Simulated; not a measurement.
# In2Br6, Hartree-Fock: a self-consistent calculation at fixed positions

Program: an electronic-structure code (development build), plane waves with its own PAW datasets. The cell is a known structure type with other elements put in, at an estimated volume. It was generated, and needn't be a real material.

## Input

Lengths are in Å, energies in eV and positions fractional. Keys for the starting density, mixing and convergence are left out.

```yaml
crystal:
  lattice:
    - [3.389079, 5.858753, 0.0]
    - [3.389079, -5.858753, 0.0]
    - [2.22035, 0.0, -6.266252]
  atoms:
    - { symbol: In, position: [0.16643, 0.83357, 0.5] }
    - { symbol: In, position: [0.83357, 0.16643, 0.5] }
    - { symbol: Br, position: [0.57835, 0.93139, 0.2605] }
    - { symbol: Br, position: [0.06861, 0.42165, 0.7395] }
    - { symbol: Br, position: [0.42165, 0.06861, 0.7395] }
    - { symbol: Br, position: [0.93139, 0.57835, 0.2605] }
    - { symbol: Br, position: [0.77688, 0.77688, 0.74341] }
    - { symbol: Br, position: [0.22312, 0.22312, 0.25659] }
kpoints:
  mp_grid: { grid: [2, 2, 2], shift: [0, 0, 0] }
magnetization:
  spin_polarized: false
scf:
  occupations: { method: fermi_dirac, width: 0.0465 }
hamiltonian:
  pseudopotentials: { kind: paw }
  xc: hf
basis:
  ecutwfc: 420
```

## Result

The hybrid ran on the mesh above. Its free energy and density were then corrected to a 3×3×3 mesh, by adding the change that a PBE run showed between the two meshes.

- Free energy: -27550.0902 eV per cell, -3443.7613 eV per atom (its zero depends on the PAW datasets)
- Valence electrons: 68
- k-points at the start of the run: 6
- Spin: not polarised

Electrons near each atom are the smooth valence density's integral over a sphere (radii in Å: In 1.40, Br 1.40). The spheres may overlap, only waves up to 11 Å⁻¹ are summed, and the values aren't ionic charges.

| Atom | Electrons |
|---|---|
| In 1 | 11.19 |
| In 2 | 11.19 |
| Br 3 | 6.18 |
| Br 4 | 6.18 |
| Br 5 | 6.18 |
| Br 6 | 6.18 |
| Br 7 | 6.18 |
| Br 8 | 6.18 |

Long-wave Fourier components of the smooth valence density, as its integral over the cell times exp(-iG·r), in electrons:

| h k l | d, Å | Re | Im |
|---|---|---|---|
| 0 0 1 | 6.266 | -23.9 | 0.00 |
| 1 -1 0 | 5.859 | -12.9 | 0.00 |
| 0 1 0 | 5.609 | 12.6 | 0.00 |
| 1 0 0 | 5.609 | 12.6 | 0.00 |
| 0 1 1 | 4.965 | -11.1 | 0.00 |
| 1 0 1 | 4.965 | -11.1 | 0.00 |
| 1 -1 1 | 4.280 | 9.61 | 0.00 |
| 1 -1 -1 | 4.280 | 9.61 | 0.00 |
| 0 1 -1 | 3.678 | -7.90 | 0.00 |
| 1 0 -1 | 3.678 | -7.90 | 0.00 |
| 1 -2 0 | 3.332 | -15.3 | 0.00 |
| 2 -1 0 | 3.332 | -15.3 | 0.00 |
| 1 1 1 | 3.332 | -16.3 | 0.00 |
| 1 1 0 | 3.195 | -3.16 | 0.00 |

This state isn't known to be the ground state.
